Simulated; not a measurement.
# Pd2SrSb2, r2SCAN: a self-consistent calculation at fixed positions

Program: an electronic-structure code (development build), plane waves with its own PAW datasets. The cell is a known structure type with other elements put in, then strained and with its atoms displaced. It was generated, and needn't be a real material.

## Input

Lengths are in Å, energies in eV and positions fractional. Keys for the starting density, mixing and convergence are left out.

```yaml
crystal:
  lattice:
    - [0.010957, 4.508645, 0.005793]
    - [4.523104, 0.010957, -0.012377]
    - [2.281982, 2.252803, -5.488308]
  atoms:
    - { symbol: Pd, position: [0.832345, 0.27438, 0.454422] }
    - { symbol: Pd, position: [0.21124, 0.6817, 0.506273] }
    - { symbol: Sr, position: [0.983446, 0.00404, 0.094982] }
    - { symbol: Sb, position: [0.347885, 0.366366, 0.243656] }
    - { symbol: Sb, position: [0.655662, 0.688513, 0.699563] }
kpoints:
  mp_grid: { grid: [4, 4, 4], shift: [0.5, 0.5, 0.0] }
magnetization:
  spin_polarized: false
scf:
  occupations: { method: fermi_dirac, width: 0.0956 }
  lower_state_search: "off"
hamiltonian:
  pseudopotentials: { kind: paw }
  xc: r2scan
basis:
  ecutwfc: 500
```

## Result

- Free energy: -30526.0202 eV per cell, -6105.2040 eV per atom (its zero depends on the PAW datasets)
- Energy extrapolated to zero smearing: -30525.9894 eV per cell
- Valence electrons: 76
- k-points at the start of the run: 32
- Spin: not polarised

Electrons near each atom are the smooth valence density's integral over a sphere (radii in Å: Pd 1.40, Sr 1.40, Sb 1.40). The spheres may overlap, only waves up to 11 Å⁻¹ are summed, and the values aren't ionic charges.

| Atom | Electrons |
|---|---|
| Pd 1 | 17.86 |
| Pd 2 | 17.66 |
| Sr 3 | 8.16 |
| Sb 4 | 13.65 |
| Sb 5 | 13.38 |

Long-wave Fourier components of the smooth valence density, as the integral over the cell of the density times exp(-iG·r), in electrons:

| h k l | d, Å | Re | Im |
|---|---|---|---|
| 0 0 1 | 5.485 | -27.9 | -8.70 |
| 0 1 1 | 4.190 | -8.41 | -2.91 |
| 1 0 0 | 4.174 | 4.24 | -0.66 |
| 0 1 0 | 4.173 | -13.4 | 0.70 |
| 1 0 1 | 4.166 | -16.7 | -5.65 |
| 1 1 1 | 3.201 | 1.03 | -5.23 |
| 1 -1 0 | 3.185 | -0.25 | 10.3 |
| 0 1 2 | 2.851 | 14.6 | -1.43 |
| 1 0 -1 | 2.844 | 6.90 | 2.97 |
| 1 0 2 | 2.836 | 15.4 | 0.76 |
| 0 1 -1 | 2.836 | 27.9 | -2.84 |
| 1 1 2 | 2.767 | 23.9 | 1.76 |
| 1 1 0 | 2.762 | 14.7 | 1.54 |
| 1 -1 -1 | 2.761 | 21.0 | -5.47 |

This state isn't known to be the ground state.
